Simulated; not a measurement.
# P2Ti2Ca, HSE06: a self-consistent calculation at fixed positions

Program: an electronic-structure code (development build), plane waves with its own PAW datasets. The cell is a known structure type with other elements put in, at an estimated volume. It was generated, and needn't be a real material.

## Input

Lengths are in Å, energies in eV and positions fractional. Keys for the starting density, mixing and convergence are left out.

```yaml
crystal:
  lattice:
    - [0.0, 3.92655, 0.0]
    - [3.92655, 0.0, 0.0]
    - [1.963275, 1.963275, -5.085163]
  atoms:
    - { symbol: P, position: [0.3643, 0.3643, 0.2714] }
    - { symbol: P, position: [0.6357, 0.6357, 0.7286] }
    - { symbol: Ti, position: [0.75, 0.25, 0.5] }
    - { symbol: Ti, position: [0.25, 0.75, 0.5] }
    - { symbol: Ca, position: [0.0, 0.0, 0.0] }
kpoints:
  mp_grid: { grid: [3, 3, 2], shift: [0, 0, 0] }
magnetization:
  spin_polarized: false
scf:
  occupations: { method: fermi_dirac }
hamiltonian:
  pseudopotentials: { kind: paw }
  xc: hse06
basis:
  ecutwfc: 420
```

## Result

The hybrid ran on the mesh above. Its free energy and density were then corrected to a 5×5×4 mesh, by adding the change that a PBE run showed between the two meshes.

- Free energy: -8331.8061 eV per cell, -1666.3612 eV per atom (its zero depends on the PAW datasets)
- Valence electrons: 44
- k-points at the start of the run: 8
- Spin: not polarised

Electrons near each atom are the smooth valence density's integral over a sphere (radii in Å: P 1.39, Ti 1.40, Ca 1.40). The spheres may overlap, only waves up to 11 Å⁻¹ are summed, and the values aren't ionic charges.

| Atom | Electrons |
|---|---|
| P 1 | 5.22 |
| P 2 | 5.22 |
| Ti 3 | 11.73 |
| Ti 4 | 11.73 |
| Ca 5 | 8.53 |

Long-wave Fourier components of the smooth valence density, as its integral over the cell times exp(-iG·r), in electrons:

| h k l | d, Å | Re | Im |
|---|---|---|---|
| 0 0 1 | 5.085 | -13.1 | 0.00 |
| 0 1 0 | 3.663 | 3.15 | 0.00 |
| 0 1 1 | 3.663 | 3.15 | 0.00 |
| 1 0 0 | 3.663 | 3.15 | 0.00 |
| 1 0 1 | 3.663 | 3.15 | 0.00 |
| 1 1 1 | 2.776 | -5.38 | 0.00 |
| 1 -1 0 | 2.776 | -5.41 | 0.00 |
| 0 1 2 | 2.566 | 6.96 | 0.00 |
| 0 1 -1 | 2.566 | 6.96 | 0.00 |
| 1 0 2 | 2.566 | 6.96 | 0.00 |
| 1 0 -1 | 2.566 | 6.96 | 0.00 |
| 0 0 2 | 2.543 | 15.2 | 0.00 |
| 1 1 0 | 2.437 | 16.3 | 0.00 |
| 1 1 2 | 2.437 | 16.3 | 0.00 |

This state isn't known to be the ground state.
